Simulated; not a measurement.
# K2Au2Ni2, ωPBEh: a self-consistent calculation at fixed positions

Program: an electronic-structure code (development build), plane waves with its own PAW datasets. The cell is a known structure type with other elements put in, at an estimated volume. It was generated, and needn't be a real material.

## Input

Lengths are in Å, energies in eV and positions fractional. Keys for the starting density, mixing and convergence are left out.

```yaml
crystal:
  lattice:
    - [2.96789, 3.695738, 0.0]
    - [2.96789, -3.695738, 0.0]
    - [0.0, 0.0, -6.139163]
  atoms:
    - { symbol: K, position: [0.373, 0.627, 0.75] }
    - { symbol: K, position: [0.627, 0.373, 0.25] }
    - { symbol: Au, position: [0.0, 0.0, 0.0] }
    - { symbol: Au, position: [0.0, 0.0, 0.5] }
    - { symbol: Ni, position: [0.792, 0.208, 0.75] }
    - { symbol: Ni, position: [0.208, 0.792, 0.25] }
kpoints:
  mp_grid: { grid: [2, 2, 2], shift: [0, 0, 0] }
magnetization:
  spin_polarized: false
scf:
  occupations: { method: fermi_dirac }
hamiltonian:
  pseudopotentials: { kind: paw }
  xc: wpbeh
basis:
  ecutwfc: 420
```

## Result

The hybrid ran on the mesh above. Its free energy and density were then corrected to a 4×4×3 mesh, by adding the change that a PBE run showed between the two meshes.

- Free energy: -41031.6706 eV per cell, -6838.6118 eV per atom (its zero depends on the PAW datasets)
- Valence electrons: 92
- k-points at the start of the run: 6
- Spin: not polarised

Electrons near each atom are the smooth valence density's integral over a sphere (radii in Å: K 1.40, Au 1.40, Ni 1.38). The spheres may overlap, only waves up to 11 Å⁻¹ are summed, and the values aren't ionic charges.

| Atom | Electrons |
|---|---|
| K 1 | 7.91 |
| K 2 | 7.91 |
| Au 3 | 18.18 |
| Au 4 | 18.18 |
| Ni 5 | 18.11 |
| Ni 6 | 18.11 |

Long-wave Fourier components of the smooth valence density, as its integral over the cell times exp(-iG·r), in electrons:

| h k l | d, Å | Re | Im |
|---|---|---|---|
| 0 1 0 | 4.628 | 29.9 | 0.00 |
| 1 0 0 | 4.628 | 29.9 | 0.00 |
| 1 -1 0 | 3.696 | 1.33 | 0.00 |
| 0 1 1 | 3.696 | 20.3 | 0.00 |
| 0 1 -1 | 3.696 | -20.3 | 0.00 |
| 1 0 1 | 3.696 | -20.3 | 0.00 |
| 1 0 -1 | 3.696 | 20.3 | 0.00 |
| 1 -1 1 | 3.166 | -24.9 | 0.00 |
| 1 -1 -1 | 3.166 | 24.9 | 0.00 |
| 0 0 2 | 3.070 | -14.3 | 0.00 |
| 1 1 0 | 2.968 | 60.1 | 0.00 |
| 0 1 2 | 2.558 | 19.4 | 0.00 |
| 0 1 -2 | 2.558 | 19.4 | 0.00 |
| 1 0 2 | 2.558 | 19.4 | 0.00 |

This state isn't known to be the ground state.
